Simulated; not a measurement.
# Yb2Cs2Se6Zn2, r2SCAN: a self-consistent calculation at fixed positions

Program: an electronic-structure code (development build), plane waves with its own PAW datasets. The cell is strained, with displaced atoms. It was generated, and needn't be a real material.

## Input

Lengths are in Å, energies in eV and positions fractional. Keys for the starting density, mixing and convergence are left out.

```yaml
crystal:
  lattice:
    - [3.99952, -0.000227, 0.000876]
    - [2.000199, -7.728485, -0.000313]
    - [-0.002317, -0.001028, -10.590269]
  atoms:
    - { symbol: Yb, position: [0.002291, 0.013196, 0.984964] }
    - { symbol: Yb, position: [0.971376, 0.012192, 0.495249] }
    - { symbol: Cs, position: [0.7217, 0.51455, 0.748634] }
    - { symbol: Cs, position: [0.26198, 0.480163, 0.271234] }
    - { symbol: Se, position: [0.352939, 0.219329, 0.94828] }
    - { symbol: Se, position: [0.61125, 0.759515, 0.450036] }
    - { symbol: Se, position: [0.61337, 0.782837, 0.047034] }
    - { symbol: Se, position: [0.386546, 0.227527, 0.562648] }
    - { symbol: Se, position: [0.019938, 0.895661, 0.753749] }
    - { symbol: Se, position: [0.933629, 0.101592, 0.253661] }
    - { symbol: Zn, position: [0.469838, 0.075659, 0.742041] }
    - { symbol: Zn, position: [0.563854, 0.90639, 0.247537] }
kpoints:
  mp_grid: { grid: [5, 3, 2], shift: [0.5, 0.5, 0.5] }
magnetization:
  spin_polarized: false
scf:
  occupations: { method: fermi_dirac }
  lower_state_search: standard
hamiltonian:
  pseudopotentials: { kind: paw }
  xc: r2scan
basis:
  ecutwfc: 500
```

## Result

- Free energy: -78520.0933 eV per cell, -6543.3411 eV per atom (its zero depends on the PAW datasets)
- Energy extrapolated to zero smearing: -78519.8913 eV per cell
- Valence electrons: 186
- k-points at the start of the run: 15
- Spin: not polarised

Electrons near each atom are the smooth valence density's integral over a sphere (radii in Å: Yb 1.40, Cs 1.40, Se 1.40, Zn 1.40). The spheres may overlap, only waves up to 11 Å⁻¹ are summed, and the values aren't ionic charges.

| Atom | Electrons |
|---|---|
| Yb 1 | 22.24 |
| Yb 2 | 22.13 |
| Cs 3 | 6.70 |
| Cs 4 | 6.70 |
| Se 5 | 15.26 |
| Se 6 | 15.12 |
| Se 7 | 15.15 |
| Se 8 | 15.29 |
| Se 9 | 15.28 |
| Se 10 | 15.22 |
| Zn 11 | 11.62 |
| Zn 12 | 11.43 |

Long-wave Fourier components of the smooth valence density, as its integral over the cell times exp(-iG·r), in electrons:

| h k l | d, Å | Re | Im |
|---|---|---|---|
| 0 0 1 | 10.590 | -1.17 | 3.12 |
| 0 1 0 | 7.728 | 81.9 | -2.39 |
| 0 1 1 | 6.243 | 14.2 | 2.57 |
| 0 1 -1 | 6.242 | -7.58 | -1.99 |
| 0 0 2 | 5.295 | 24.5 | 5.54 |
| 0 1 2 | 4.369 | 14.9 | 0.40 |
| 0 1 -2 | 4.368 | 18.4 | -4.80 |
| 1 1 0 | 3.872 | 2.46 | 1.67 |
| 1 0 0 | 3.872 | 5.50 | 6.49 |
| 0 2 0 | 3.864 | 13.6 | -6.20 |
| 1 1 -1 | 3.637 | 11.5 | -4.04 |
| 1 0 -1 | 3.637 | -12.5 | -5.58 |
| 1 1 1 | 3.636 | -17.4 | -6.15 |
| 1 0 1 | 3.636 | 17.0 | -3.87 |

This state isn't known to be the ground state.
